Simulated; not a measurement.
# Pb2Rb3S2, PBE with spin-orbit coupling: a self-consistent calculation at fixed positions

Program: an electronic-structure code (development build), plane waves with its own PAW datasets. The cell is a known structure type with other elements put in, at an estimated volume. It was generated, and needn't be a real material.

## Input

Lengths are in Å, energies in eV and positions fractional. Keys for the starting density, mixing and convergence are left out.

```yaml
crystal:
  lattice:
    - [3.369743, -1.945519, -5.502762]
    - [0.0, 3.891051, -5.502762]
    - [3.369743, 1.945519, 5.502762]
  atoms:
    - { symbol: Pb, position: [0.0, 0.0, 0.0] }
    - { symbol: Pb, position: [0.5, 0.5, 0.5] }
    - { symbol: Rb, position: [0.5, 0.0, 0.5] }
    - { symbol: Rb, position: [0.0, 0.5, 0.5] }
    - { symbol: Rb, position: [0.0, 0.0, 0.5] }
    - { symbol: S, position: [0.285, 0.285, 0.855] }
    - { symbol: S, position: [0.715, 0.715, 0.145] }
kpoints:
  mp_grid: { grid: [3, 3, 3], shift: [0.0, 0.0, 0.0] }
magnetization:
  noncollinear: true
  spin_orbit: true
scf:
  occupations: { method: fermi_dirac }
hamiltonian:
  pseudopotentials: { kind: paw_fr }
  xc: pbe
basis:
  ecutwfc: 420
```

## Result

- Free energy: -35494.2104 eV per cell, -5070.6015 eV per atom (its zero depends on the PAW datasets)
- Energy extrapolated to zero smearing: -35494.1217 eV per cell
- Valence electrons: 67
- k-points at the start of the run: 6
- Spin: spinor wavefunctions, with every site's spin moment under 0.01 μB

Electrons near each atom are the smooth valence density's integral over a sphere (radii in Å: Pb 1.40, Rb 1.40, S 1.32). The spheres may overlap, only waves up to 11 Å⁻¹ are summed, and the values aren't ionic charges.

| Atom | Electrons |
|---|---|
| Pb 1 | 12.01 |
| Pb 2 | 12.02 |
| Rb 3 | 7.63 |
| Rb 4 | 7.63 |
| Rb 5 | 7.63 |
| S 6 | 5.22 |
| S 7 | 5.22 |

Long-wave Fourier components of the smooth valence density, as its integral over the cell times exp(-iG·r), in electrons:

| h k l | d, Å | Re | Im |
|---|---|---|---|
| 0 0 1 | 5.503 | -14.3 | 0.00 |
| 1 0 0 | 5.503 | 4.65 | 0.00 |
| 1 1 -1 | 5.503 | 4.65 | 0.00 |
| 0 1 0 | 5.503 | 4.65 | 0.00 |
| 1 1 0 | 4.766 | 6.51 | 0.00 |
| 1 0 -1 | 4.766 | 6.51 | 0.00 |
| 0 1 -1 | 4.766 | 6.51 | 0.00 |
| 1 1 -2 | 3.370 | 16.1 | 0.00 |
| 0 1 1 | 3.370 | 16.1 | 0.00 |
| 1 0 1 | 3.370 | 16.1 | 0.00 |
| 2 1 -1 | 3.370 | 18.4 | 0.00 |
| 1 2 -1 | 3.370 | 18.4 | 0.00 |
| 1 -1 0 | 3.370 | 18.4 | 0.00 |
| 0 1 -2 | 2.874 | -0.53 | 0.00 |

This state isn't known to be the ground state.
